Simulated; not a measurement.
# Au2TmIn, r2SCAN: a self-consistent calculation at fixed positions

Program: an electronic-structure code (development build), plane waves with its own PAW datasets. The cell is strained, with displaced atoms. It was generated, and needn't be a real material.

## Input

Lengths are in Å, energies in eV and positions fractional. Keys for the starting density, mixing and convergence are left out.

```yaml
crystal:
  lattice:
    - [0.001743, 3.40875, 3.409628]
    - [3.389658, 0.00368, 3.407692]
    - [3.384763, 3.401919, 0.008575]
  atoms:
    - { symbol: Au, position: [0.245248, 0.238423, 0.323329] }
    - { symbol: Au, position: [0.769632, 0.820145, 0.711668] }
    - { symbol: Tm, position: [0.536439, 0.535731, 0.438955] }
    - { symbol: In, position: [0.034842, 0.995709, 0.989284] }
kpoints:
  mp_grid: { grid: [5, 5, 5], shift: [0.0, 0.0, 0.5] }
magnetization:
  spin_polarized: false
scf:
  occupations: { method: methfessel_paxton, width: 0.0199 }
  lower_state_search: standard
hamiltonian:
  pseudopotentials: { kind: paw }
  xc: r2scan
basis:
  ecutwfc: 500
```

## Result

- Free energy: -44862.9009 eV per cell, -11215.7252 eV per atom (its zero depends on the PAW datasets)
- Energy extrapolated to zero smearing: -44862.9006 eV per cell
- Valence electrons: 74
- k-points at the start of the run: 63
- Spin: not polarised

Electrons near each atom are the smooth valence density's integral over a sphere (radii in Å: Au 1.40, Tm 1.40, In 1.40). The spheres may overlap, only waves up to 11 Å⁻¹ are summed, and the values aren't ionic charges.

| Atom | Electrons |
|---|---|
| Au 1 | 18.03 |
| Au 2 | 18.01 |
| Tm 3 | 21.08 |
| In 4 | 11.59 |

Long-wave Fourier components of the smooth valence density, as the integral over the cell of the density times exp(-iG·r), in electrons:

| h k l | d, Å | Re | Im |
|---|---|---|---|
| 1 1 1 | 3.929 | -8.35 | -0.08 |
| 1 0 0 | 3.926 | -6.36 | 2.00 |
| 0 1 0 | 3.924 | -1.24 | 2.95 |
| 0 0 1 | 3.916 | -17.2 | -5.07 |
| 1 1 0 | 3.404 | -0.53 | -3.39 |
| 1 0 1 | 3.404 | 0.23 | 5.27 |
| 0 1 1 | 3.386 | 0.27 | 11.0 |
| 2 1 1 | 2.411 | 35.9 | -13.1 |
| 0 1 -1 | 2.403 | 32.3 | -9.13 |
| 1 2 1 | 2.403 | 34.6 | -13.5 |
| 1 -1 0 | 2.402 | 37.4 | 0.97 |
| 1 1 2 | 2.399 | 34.4 | -3.66 |
| 1 0 -1 | 2.398 | 33.6 | -8.44 |
| 2 2 1 | 2.054 | -1.75 | 1.95 |

This state isn't known to be the ground state. Spin polarisation was switched off, and a magnetic state may lie much lower.
